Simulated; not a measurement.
# Ta2Se4Sn2, r2SCAN: a self-consistent calculation at fixed positions

Program: an electronic-structure code (development build), plane waves with its own PAW datasets. The cell is a known structure type with other elements put in, at an estimated volume. It was generated, and needn't be a real material.

## Input

Lengths are in Å, energies in eV and positions fractional. Keys for the starting density, mixing and convergence are left out.

```yaml
crystal:
  lattice:
    - [1.732327, 3.000474, 0.0]
    - [-1.732327, 3.000474, 0.0]
    - [0.0, 0.0, 18.272831]
  atoms:
    - { symbol: Ta, position: [0.3333, 0.3334, 0.25] }
    - { symbol: Ta, position: [0.6666, 0.6667, 0.75] }
    - { symbol: Se, position: [0.0, 0.0, 0.1606] }
    - { symbol: Se, position: [0.0, 0.0, 0.6606] }
    - { symbol: Se, position: [0.0, 0.0, 0.3394] }
    - { symbol: Se, position: [0.0, 0.0, 0.8394] }
    - { symbol: Sn, position: [0.0, 0.0, 0.0] }
    - { symbol: Sn, position: [0.0, 0.0, 0.5] }
kpoints:
  mp_grid: { grid: [6, 6, 1], shift: [0.0, 0.0, 0.0] }
magnetization:
  spin_polarized: false
scf:
  occupations: { method: fermi_dirac }
  lower_state_search: "off"
hamiltonian:
  pseudopotentials: { kind: paw }
  xc: r2scan
basis:
  ecutwfc: 500
```

## Result

- Free energy: -53884.0054 eV per cell, -6735.5007 eV per atom (its zero depends on the PAW datasets)
- Energy extrapolated to zero smearing: -53883.9584 eV per cell
- Valence electrons: 118
- k-points at the start of the run: 13
- Spin: not polarised

Electrons near each atom are the smooth valence density's integral over a sphere (radii in Å: Ta 1.40, Se 1.40, Sn 1.40). The spheres may overlap, only waves up to 11 Å⁻¹ are summed, and the values aren't ionic charges.

| Atom | Electrons |
|---|---|
| Ta 1 | 11.29 |
| Ta 2 | 11.29 |
| Se 3 | 15.24 |
| Se 4 | 15.24 |
| Se 5 | 15.24 |
| Se 6 | 15.24 |
| Sn 7 | 12.02 |
| Sn 8 | 12.02 |

Long-wave Fourier components of the smooth valence density, as the integral over the cell of the density times exp(-iG·r), in electrons:

| h k l | d, Å | Re | Im |
|---|---|---|---|
| 0 0 2 | 9.136 | -24.2 | 0.00 |
| 0 0 4 | 4.568 | 6.79 | 0.00 |
| 0 0 6 | 3.046 | 46.3 | 0.00 |
| 0 1 0 | 3.001 | 53.2 | 0.00 |
| 1 0 0 | 3.001 | 53.2 | 0.00 |
| 1 1 0 | 3.001 | 53.2 | 0.00 |
| 0 1 1 | 2.961 | -11.1 | 0.00 |
| 0 1 -1 | 2.961 | 11.1 | 0.00 |
| 1 0 1 | 2.961 | -11.1 | 0.00 |
| 1 0 -1 | 2.961 | 11.1 | 0.00 |
| 1 1 1 | 2.961 | 11.1 | 0.00 |
| 1 1 -1 | 2.961 | -11.1 | 0.00 |
| 0 1 2 | 2.851 | 3.35 | 0.00 |
| 0 1 -2 | 2.851 | 3.35 | 0.00 |

This state isn't known to be the ground state.
